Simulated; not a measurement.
# Sr2Cr2O4, a composed functional +U: a self-consistent calculation at fixed positions

Program: an electronic-structure code (development build), plane waves with its own PAW datasets. The cell is a known structure type with other elements put in, at an estimated volume. It was generated, and needn't be a real material.

## Input

Lengths are in Å, energies in eV and positions fractional. Keys for the starting density, mixing and convergence are left out.

```yaml
crystal:
  lattice:
    - [3.60480456, 0.0, 0.0]
    - [1.80240178, -8.23538133, 0.0]
    - [0.0, 0.0, -3.94102428]
  atoms:
    - { symbol: Sr, position: [0.331, 0.338, 0.75] }
    - { symbol: Sr, position: [0.669, 0.662, 0.25] }
    - { symbol: Cr, position: [0.061, 0.878, 0.75] }
    - { symbol: Cr, position: [0.939, 0.122, 0.25] }
    - { symbol: O, position: [0.945, 0.11, 0.75] }
    - { symbol: O, position: [0.055, 0.89, 0.25] }
    - { symbol: O, position: [0.181, 0.638, 0.75] }
    - { symbol: O, position: [0.819, 0.362, 0.25] }
kpoints:
  mp_grid: { grid: [5, 3, 5], shift: [0.5, 0.0, 0.0] }
magnetization:
  spin_polarized: false
scf:
  occupations: { method: fermi_dirac }
  lower_state_search: "off"
hamiltonian:
  pseudopotentials: { kind: paw }
  xc: { exchange: pbe, correlation: pbe }
  hubbard:
    projectors: all-electron-ortho-atomic
    sites:
      - { species: Cr, l: d, u_eff: 3.95 }
      - { species: O, l: p, u_eff: 4.49 }
basis:
  ecutwfc: 420
```

## Result

- Free energy: -16104.4108 eV per cell, -2013.0514 eV per atom (its zero depends on the PAW datasets)
- Energy extrapolated to zero smearing: -16104.3419 eV per cell
- Valence electrons: 72
- k-points at the start of the run: 24
- Spin: not polarised

Electrons near each atom are the smooth valence density's integral over a sphere (radii in Å: Sr 1.40, Cr 1.40, O 0.95). The spheres may overlap, only waves up to 11 Å⁻¹ are summed, and the values aren't ionic charges.

| Atom | Electrons |
|---|---|
| Sr 1 | 8.11 |
| Sr 2 | 8.11 |
| Cr 3 | 13.86 |
| Cr 4 | 13.86 |
| O 5 | 5.82 |
| O 6 | 5.82 |
| O 7 | 5.72 |
| O 8 | 5.72 |

Eigenvalues of the Hubbard occupation matrices (for one spin):

- Cr 3 3d: 0.08 0.24 0.40 0.74 0.89
- Cr 4 3d: 0.08 0.24 0.40 0.74 0.89
- O 5 2p: 0.84 0.86 0.89
- O 6 2p: 0.84 0.86 0.89
- O 7 2p: 0.88 0.90 0.92
- O 8 2p: 0.88 0.90 0.92

Long-wave Fourier components of the smooth valence density, as its integral over the cell times exp(-iG·r), in electrons:

| h k l | d, Å | Re | Im |
|---|---|---|---|
| 0 1 0 | 8.235 | 11.1 | 0.00 |
| 0 2 0 | 4.118 | -4.63 | 0.00 |
| 0 1 1 | 3.555 | -6.11 | 0.00 |
| 0 1 -1 | 3.555 | 6.11 | 0.00 |
| 1 0 0 | 3.522 | 26.8 | 0.00 |
| 1 1 0 | 3.522 | 26.8 | 0.00 |
| 1 2 0 | 3.013 | 12.6 | 0.00 |
| 1 -1 0 | 3.013 | 12.6 | 0.00 |
| 0 2 1 | 2.847 | -8.52 | 0.00 |
| 0 2 -1 | 2.847 | 8.52 | 0.00 |
| 0 3 0 | 2.745 | -0.37 | 0.00 |
| 1 1 1 | 2.626 | -17.9 | 0.00 |
| 1 1 -1 | 2.626 | 17.9 | 0.00 |
| 1 0 1 | 2.626 | 17.9 | 0.00 |

A later search on this cell and these settings reached a lower state, so the state above isn't the ground state.
